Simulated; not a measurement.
# TmTe, PBE: a self-consistent calculation at fixed positions

Program: an electronic-structure code (development build), plane waves with its own PAW datasets. The cell is a known structure type with other elements put in, at an estimated volume. It was generated, and needn't be a real material.

## Input

Lengths are in Å, energies in eV and positions fractional. Keys for the starting density, mixing and convergence are left out.

```yaml
crystal:
  lattice:
    - [0.0, 3.069723, 3.069723]
    - [3.069723, 0.0, 3.069723]
    - [3.069723, 3.069723, 0.0]
  atoms:
    - { symbol: Tm, position: [0.0, 0.0, 0.0] }
    - { symbol: Te, position: [0.5, 0.5, 0.5] }
kpoints:
  mp_grid: { grid: [5, 5, 5], shift: [0.0, 0.0, 0.0] }
magnetization:
  spin_polarized: false
scf:
  occupations: { method: fermi_dirac, width: 0.0199 }
  lower_state_search: "off"
hamiltonian:
  pseudopotentials: { kind: paw }
  xc: pbe
basis:
  ecutwfc: 420
```

## Result

- Free energy: -19894.2273 eV per cell, -9947.1136 eV per atom (its zero depends on the PAW datasets)
- Energy extrapolated to zero smearing: -19894.2096 eV per cell
- Valence electrons: 39
- k-points at the start of the run: 10
- Spin: not polarised

Electrons near each atom are the smooth valence density's integral over a sphere (radii in Å: Tm 1.40, Te 1.40). The spheres may overlap, only waves up to 11 Å⁻¹ are summed, and the values aren't ionic charges.

| Atom | Electrons |
|---|---|
| Tm 1 | 20.91 |
| Te 2 | 14.24 |

Long-wave Fourier components of the smooth valence density, as its integral over the cell times exp(-iG·r), in electrons:

| h k l | d, Å | Re | Im |
|---|---|---|---|
| 0 1 0 | 3.545 | 6.44 | 0.00 |
| 1 0 0 | 3.545 | 6.44 | 0.00 |
| 0 0 1 | 3.545 | 6.44 | 0.00 |
| 1 1 1 | 3.545 | 6.44 | 0.00 |
| 0 1 1 | 3.070 | 25.6 | 0.00 |
| 1 0 1 | 3.070 | 25.6 | 0.00 |
| 1 1 0 | 3.070 | 25.6 | 0.00 |
| 1 -1 0 | 2.171 | 19.3 | 0.00 |
| 0 1 -1 | 2.171 | 19.3 | 0.00 |
| 1 0 -1 | 2.171 | 19.3 | 0.00 |
| 1 2 1 | 2.171 | 19.3 | 0.00 |
| 2 1 1 | 2.171 | 19.3 | 0.00 |
| 1 1 2 | 2.171 | 19.3 | 0.00 |
| 1 -1 1 | 1.851 | 5.51 | 0.00 |

This state isn't known to be the ground state.
